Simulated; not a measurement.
# Si8P2Ta6, PBE: a self-consistent calculation at fixed positions

Program: an electronic-structure code (development build), plane waves with its own PAW datasets. The cell is a known structure type with other elements put in, at an estimated volume. It was generated, and needn't be a real material.

## Input

Lengths are in Å, energies in eV and positions fractional. Keys for the starting density, mixing and convergence are left out.

```yaml
crystal:
  lattice:
    - [7.097189, 0.0, 0.0]
    - [0.0, 6.146895, 0.0]
    - [0.0, 0.0, 5.889235]
  atoms:
    - { symbol: Si, position: [0.5, 0.68351, 0.64934] }
    - { symbol: Si, position: [0.0, 0.31649, 0.14934] }
    - { symbol: P, position: [0.5, 0.67577, 0.00079] }
    - { symbol: P, position: [0.0, 0.32423, 0.50079] }
    - { symbol: Si, position: [0.5, 0.36266, 0.12443] }
    - { symbol: Si, position: [0.0, 0.63734, 0.62443] }
    - { symbol: Ta, position: [0.25567, 0.18008, 0.98917] }
    - { symbol: Ta, position: [0.24433, 0.81992, 0.48917] }
    - { symbol: Ta, position: [0.74433, 0.18008, 0.98917] }
    - { symbol: Ta, position: [0.75567, 0.81992, 0.48917] }
    - { symbol: Si, position: [0.23839, 0.16421, 0.61509] }
    - { symbol: Si, position: [0.26161, 0.83579, 0.11509] }
    - { symbol: Si, position: [0.76161, 0.16421, 0.61509] }
    - { symbol: Si, position: [0.73839, 0.83579, 0.11509] }
    - { symbol: Ta, position: [0.5, 0.35175, 0.50364] }
    - { symbol: Ta, position: [0.0, 0.64825, 0.00364] }
kpoints:
  mp_grid: { grid: [3, 3, 3], shift: [0.5, 0.0, 0.0] }
magnetization:
  spin_polarized: false
scf:
  occupations: { method: fermi_dirac, width: 0.0453 }
  lower_state_search: "off"
hamiltonian:
  pseudopotentials: { kind: paw }
  xc: pbe
total_charge: -1
basis:
  ecutwfc: 420
```

## Result

- Free energy: -66148.9493 eV per cell, -4134.3093 eV per atom (its zero depends on the PAW datasets)
- Energy extrapolated to zero smearing: -66148.9164 eV per cell
- Valence electrons: 121
- k-points at the start of the run: 8
- Spin: not polarised

Electrons near each atom are the smooth valence density's integral over a sphere (radii in Å: Si 1.40, P 1.39, Ta 1.40). The spheres may overlap, only waves up to 11 Å⁻¹ are summed, and the values aren't ionic charges.

| Atom | Electrons |
|---|---|
| Si 1 | 4.86 |
| Si 2 | 4.86 |
| P 3 | 5.55 |
| P 4 | 5.55 |
| Si 5 | 4.82 |
| Si 6 | 4.82 |
| Ta 7 | 12.01 |
| Ta 8 | 12.01 |
| Ta 9 | 12.01 |
| Ta 10 | 12.01 |
| Si 11 | 4.71 |
| Si 12 | 4.71 |
| Si 13 | 4.71 |
| Si 14 | 4.71 |
| Ta 15 | 11.90 |
| Ta 16 | 11.90 |

Long-wave Fourier components of the smooth valence density, as its integral over the cell times exp(-iG·r), in electrons:

| h k l | d, Å | Re | Im |
|---|---|---|---|
| 0 1 0 | 6.147 | 1.85 | 0.00 |
| 1 1 0 | 4.646 | 0.00 | 9.50 |
| 1 -1 0 | 4.646 | 0.00 | -9.50 |
| 1 0 1 | 4.532 | 10.2 | -0.49 |
| 1 0 -1 | 4.532 | 10.2 | 0.49 |
| 0 1 1 | 4.253 | 1.97 | -12.1 |
| 0 1 -1 | 4.253 | -1.97 | -12.1 |
| 1 1 1 | 3.648 | -7.31 | -0.06 |
| 1 1 -1 | 3.648 | -7.31 | 0.06 |
| 1 -1 1 | 3.648 | -7.31 | -0.06 |
| 1 -1 -1 | 3.648 | -7.31 | 0.06 |
| 2 0 0 | 3.549 | -10.9 | 0.00 |
| 0 2 0 | 3.073 | -28.1 | 0.00 |
| 2 1 0 | 3.073 | -26.6 | 0.00 |

This state isn't known to be the ground state.
